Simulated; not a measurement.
# HFe2Sb2, a composed functional: a self-consistent calculation at fixed positions

Program: an electronic-structure code (development build), plane waves with its own PAW datasets. The cell is a known structure type with other elements put in, at an estimated volume. It was generated, and needn't be a real material.

## Input

Lengths are in Å, energies in eV and positions fractional. Keys for the starting density, mixing and convergence are left out.

```yaml
crystal:
  lattice:
    - [0.0, 3.74007085, 0.0]
    - [3.74007085, 0.0, 0.0]
    - [1.87003593, 1.87003593, -5.80452143]
  atoms:
    - { symbol: H, position: [0.0, 0.0, 0.0], spin: 0.0 }
    - { symbol: Fe, position: [0.25, 0.75, 0.5], spin: 4.0 }
    - { symbol: Fe, position: [0.75, 0.25, 0.5], spin: 4.0 }
    - { symbol: Sb, position: [0.3625, 0.3625, 0.275], spin: 0.0 }
    - { symbol: Sb, position: [0.6375, 0.6375, 0.725], spin: 0.0 }
kpoints:
  mp_grid: { grid: [5, 5, 3], shift: [0, 0, 0] }
magnetization:
  spin_polarized: true
scf:
  occupations: { method: fermi_dirac }
hamiltonian:
  pseudopotentials: { kind: paw }
  xc:
    exchange: pbe
    correlation: pbe
    exx: [{ coeff: 0.183, omega: 0.511 }, { coeff: 0.044 }]
basis:
  ecutwfc: 420
```

## Result

- Free energy: -21942.8873 eV per cell, -4388.5775 eV per atom (its zero depends on the PAW datasets)
- Energy extrapolated to zero smearing: -21942.8634 eV per cell
- Valence electrons: 63
- k-points at the start of the run: 24
- Spin: collinear
- Total spin moment of the cell: about 3.0 μB

Electrons near each atom are the smooth valence density's integral over a sphere (radii in Å: H 0.66, Fe 1.40, Sb 1.40). The spheres may overlap, only waves up to 11 Å⁻¹ are summed, and the values aren't ionic charges. The spin moments are the program's own, from other spheres that don't overlap.

| Atom | Electrons | Spin moment, μB |
|---|---|---|
| H 1 | 0.47 | 0.70 |
| Fe 2 | 16.72 | 1.24 |
| Fe 3 | 16.72 | 1.24 |
| Sb 4 | 13.71 | -0.04 |
| Sb 5 | 13.71 | -0.04 |

Long-wave Fourier components of the smooth valence density, as its integral over the cell times exp(-iG·r), in electrons:

| h k l | d, Å | Re | Im |
|---|---|---|---|
| 0 0 1 | 5.804 | -32.2 | 0.00 |
| 0 1 0 | 3.560 | -12.3 | 0.00 |
| 0 1 1 | 3.560 | -12.3 | 0.00 |
| 1 0 0 | 3.560 | -12.3 | 0.00 |
| 1 0 1 | 3.560 | -12.3 | 0.00 |
| 0 0 2 | 2.902 | 6.75 | 0.00 |
| 0 1 2 | 2.689 | 14.3 | 0.00 |
| 0 1 -1 | 2.689 | 14.3 | 0.00 |
| 1 0 2 | 2.689 | 14.3 | 0.00 |
| 1 0 -1 | 2.689 | 14.3 | 0.00 |
| 1 1 1 | 2.645 | -4.82 | 0.00 |
| 1 -1 0 | 2.645 | -4.81 | 0.00 |
| 1 1 0 | 2.407 | 18.0 | 0.00 |
| 1 1 2 | 2.407 | 18.0 | 0.00 |

This state isn't known to be the ground state.
